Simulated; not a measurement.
# Re4Co4Si4, a composed functional: a self-consistent calculation at fixed positions

Program: an electronic-structure code (development build), plane waves with its own PAW datasets. The cell is a known structure type with other elements put in, at an estimated volume. It was generated, and needn't be a real material.

## Input

Lengths are in Å, energies in eV and positions fractional. Keys for the starting density, mixing and convergence are left out.

```yaml
crystal:
  lattice:
    - [6.115488, 0.0, 0.0]
    - [0.0, 3.487604, 0.0]
    - [0.0, 0.0, 7.096478]
  atoms:
    - { symbol: Re, position: [0.021, 0.25, 0.18] }
    - { symbol: Re, position: [0.479, 0.75, 0.68] }
    - { symbol: Re, position: [0.521, 0.25, 0.32] }
    - { symbol: Re, position: [0.979, 0.75, 0.82] }
    - { symbol: Co, position: [0.142, 0.25, 0.561] }
    - { symbol: Co, position: [0.358, 0.75, 0.061] }
    - { symbol: Co, position: [0.642, 0.25, 0.939] }
    - { symbol: Co, position: [0.858, 0.75, 0.439] }
    - { symbol: Si, position: [0.765, 0.25, 0.623] }
    - { symbol: Si, position: [0.735, 0.75, 0.123] }
    - { symbol: Si, position: [0.265, 0.25, 0.877] }
    - { symbol: Si, position: [0.235, 0.75, 0.377] }
kpoints:
  mp_grid: { grid: [3, 5, 3], shift: [0.0, 0.0, 0.5] }
magnetization:
  spin_polarized: false
scf:
  occupations: { method: fermi_dirac }
  lower_state_search: "off"
hamiltonian:
  pseudopotentials: { kind: paw }
  xc: { exchange: { rpbe: 0.28, b88: 0.72 }, correlation: pbesol }
basis:
  ecutwfc: 420
```

## Result

- Free energy: -66772.1906 eV per cell, -5564.3492 eV per atom (its zero depends on the PAW datasets)
- Energy extrapolated to zero smearing: -66771.9738 eV per cell
- Valence electrons: 144
- k-points at the start of the run: 12
- Spin: not polarised

Electrons near each atom are the smooth valence density's integral over a sphere (radii in Å: Re 1.40, Co 1.39, Si 1.40). The spheres may overlap, only waves up to 11 Å⁻¹ are summed, and the values aren't ionic charges.

| Atom | Electrons |
|---|---|
| Re 1 | 13.65 |
| Re 2 | 13.65 |
| Re 3 | 13.65 |
| Re 4 | 13.65 |
| Co 5 | 17.37 |
| Co 6 | 17.37 |
| Co 7 | 17.37 |
| Co 8 | 17.37 |
| Si 9 | 4.28 |
| Si 10 | 4.28 |
| Si 11 | 4.28 |
| Si 12 | 4.28 |

Long-wave Fourier components of the smooth valence density, as its integral over the cell times exp(-iG·r), in electrons:

| h k l | d, Å | Re | Im |
|---|---|---|---|
| 1 0 1 | 4.633 | -15.9 | 0.00 |
| 1 0 -1 | 4.633 | -15.9 | 0.00 |
| 0 0 2 | 3.548 | 15.1 | 0.00 |
| 0 1 1 | 3.130 | -8.31 | 0.00 |
| 0 1 -1 | 3.130 | 8.31 | 0.00 |
| 1 0 2 | 3.069 | -26.4 | 0.00 |
| 1 0 -2 | 3.069 | 26.4 | 0.00 |
| 2 0 0 | 3.058 | 17.0 | 0.00 |
| 2 0 1 | 2.808 | 10.2 | 0.00 |
| 2 0 -1 | 2.808 | -10.2 | 0.00 |
| 1 1 1 | 2.786 | 30.8 | 0.00 |
| 1 1 -1 | 2.786 | 30.8 | 0.00 |
| 1 -1 1 | 2.786 | -30.8 | 0.00 |
| 1 -1 -1 | 2.786 | -30.8 | 0.00 |

This state isn't known to be the ground state.
